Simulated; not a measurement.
# Co2Sb2, r2SCAN: a self-consistent calculation at fixed positions

Program: an electronic-structure code (development build), plane waves with its own PAW datasets. The cell is a known structure type with other elements put in, at an estimated volume. It was generated, and needn't be a real material.

## Input

Lengths are in Å, energies in eV and positions fractional. Keys for the starting density, mixing and convergence are left out.

```yaml
crystal:
  lattice:
    - [5.34564069, 2.67282035, 2.67282035]
    - [2.67282035, 5.34564069, 2.67282035]
    - [2.67282035, 2.67282035, 5.34564069]
  atoms:
    - { symbol: Co, position: [0.0, 0.0, 0.0], spin: 4.0 }
    - { symbol: Co, position: [0.5, 0.5, 0.5], spin: 4.0 }
    - { symbol: Sb, position: [0.25, 0.25, 0.25] }
    - { symbol: Sb, position: [0.75, 0.75, 0.75] }
kpoints:
  mp_grid: { grid: [6, 6, 6], shift: [0.0, 0.0, 0.0] }
magnetization:
  spin_polarized: true
scf:
  occupations: { method: fermi_dirac }
hamiltonian:
  pseudopotentials: { kind: paw }
  xc: r2scan
basis:
  ecutwfc: 500
```

## Result

- Free energy: -23259.7504 eV per cell, -5814.9376 eV per atom (its zero depends on the PAW datasets)
- Energy extrapolated to zero smearing: -23259.7023 eV per cell
- Valence electrons: 64
- k-points at the start of the run: 112 (the crystal's symmetry wasn't imposed)
- Spin: collinear
- Total spin moment of the cell: about 3.0 μB

Electrons near each atom are the smooth valence density's integral over a sphere (radii in Å: Co 1.39, Sb 1.40). The spheres may overlap, only waves up to 11 Å⁻¹ are summed, and the values aren't ionic charges. The spin moments are the program's own, from other spheres that don't overlap.

| Atom | Electrons | Spin moment, μB |
|---|---|---|
| Co 1 | 16.53 | 1.60 |
| Co 2 | 16.53 | 1.60 |
| Sb 3 | 13.22 | -0.06 |
| Sb 4 | 13.22 | -0.06 |

Long-wave Fourier components of the smooth valence density, as the integral over the cell of the density times exp(-iG·r), in electrons:

| h k l | d, Å | Re | Im |
|---|---|---|---|
| 2 2 2 | 3.086 | 7.38 | 0.00 |
| 0 1 1 | 3.086 | 7.37 | 0.00 |
| 1 0 1 | 3.086 | 7.37 | 0.00 |
| 1 1 0 | 3.086 | 7.37 | 0.00 |
| 1 2 1 | 2.673 | 39.4 | 0.00 |
| 1 1 2 | 2.673 | 39.6 | 0.00 |
| 2 1 1 | 2.673 | 39.6 | 0.00 |
| 2 3 3 | 1.890 | 29.1 | 0.00 |
| 3 2 3 | 1.890 | 29.2 | 0.00 |
| 3 3 2 | 1.890 | 29.1 | 0.00 |
| 1 0 -1 | 1.890 | 29.2 | 0.00 |
| 1 -1 0 | 1.890 | 29.1 | 0.00 |
| 0 1 -1 | 1.890 | 29.1 | 0.00 |
| 3 4 3 | 1.612 | 6.61 | 0.00 |

This state isn't known to be the ground state.
